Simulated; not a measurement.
# Ge4Zr2Se, PBE with spin-orbit coupling: a self-consistent calculation at fixed positions

Program: an electronic-structure code (development build), plane waves with its own PAW datasets. The cell is a crystal's, with a point defect. It was generated, and needn't be a real material.

## Input

Lengths are in Å, energies in eV and positions fractional. Keys for the starting density, mixing and convergence are left out.

```yaml
crystal:
  lattice:
    - [4.090004, -0.004065, 0.007038]
    - [2.053035, -8.091654, 0.000951]
    - [-0.006985, -0.00129, -4.057995]
  atoms:
    - { symbol: Ge, position: [0.733603, 0.502755, 0.740327] }
    - { symbol: Ge, position: [0.225649, 0.515764, 0.264054] }
    - { symbol: Zr, position: [0.09504, 0.793739, 0.744097] }
    - { symbol: Zr, position: [0.889596, 0.222119, 0.234067] }
    - { symbol: Ge, position: [0.445756, 0.096376, 0.771812] }
    - { symbol: Ge, position: [0.542672, 0.886107, 0.217361] }
    - { symbol: Se, position: [0.411992, 0.390558, 0.824991] }
kpoints:
  mp_grid: { grid: [5, 3, 5], shift: [0.5, 0.5, 0.0] }
magnetization:
  noncollinear: true
  spin_orbit: true
scf:
  occupations: { method: methfessel_paxton, width: 0.1048 }
hamiltonian:
  pseudopotentials: { kind: paw_fr }
  xc: pbe
basis:
  ecutwfc: 420
```

## Result

- Free energy: -31012.7186 eV per cell, -4430.3884 eV per atom (its zero depends on the PAW datasets)
- Energy extrapolated to zero smearing: -31012.7188 eV per cell
- Valence electrons: 96
- k-points at the start of the run: 38
- Spin: spinor wavefunctions, with every site's spin moment under 0.01 μB

Electrons near each atom are the smooth valence density's integral over a sphere (radii in Å: Ge 1.40, Zr 1.40, Se 1.40). The spheres may overlap, only waves up to 11 Å⁻¹ are summed, and the values aren't ionic charges.

| Atom | Electrons |
|---|---|
| Ge 1 | 14.06 |
| Ge 2 | 13.35 |
| Zr 3 | 9.91 |
| Zr 4 | 9.98 |
| Ge 5 | 13.06 |
| Ge 6 | 12.95 |
| Se 7 | 16.43 |

Long-wave Fourier components of the smooth valence density, as its integral over the cell times exp(-iG·r), in electrons:

| h k l | d, Å | Re | Im |
|---|---|---|---|
| 0 1 0 | 8.090 | -12.3 | -7.06 |
| 0 0 1 | 4.058 | 8.42 | 11.5 |
| 0 2 0 | 4.045 | 16.0 | 11.9 |
| 1 1 0 | 3.967 | -4.52 | 9.95 |
| 1 0 0 | 3.963 | -19.0 | -6.66 |
| 0 1 1 | 3.628 | 6.99 | -10.8 |
| 0 1 -1 | 3.626 | -6.46 | 2.91 |
| 1 2 0 | 3.262 | -13.6 | -11.9 |
| 1 -1 0 | 3.256 | -6.76 | -2.09 |
| 0 2 1 | 2.866 | 2.31 | 9.83 |
| 0 2 -1 | 2.864 | -2.53 | 0.73 |
| 1 1 -1 | 2.841 | 2.51 | -0.39 |
| 1 0 -1 | 2.840 | -5.38 | 8.26 |
| 1 1 1 | 2.832 | -4.69 | 6.92 |

This state isn't known to be the ground state.
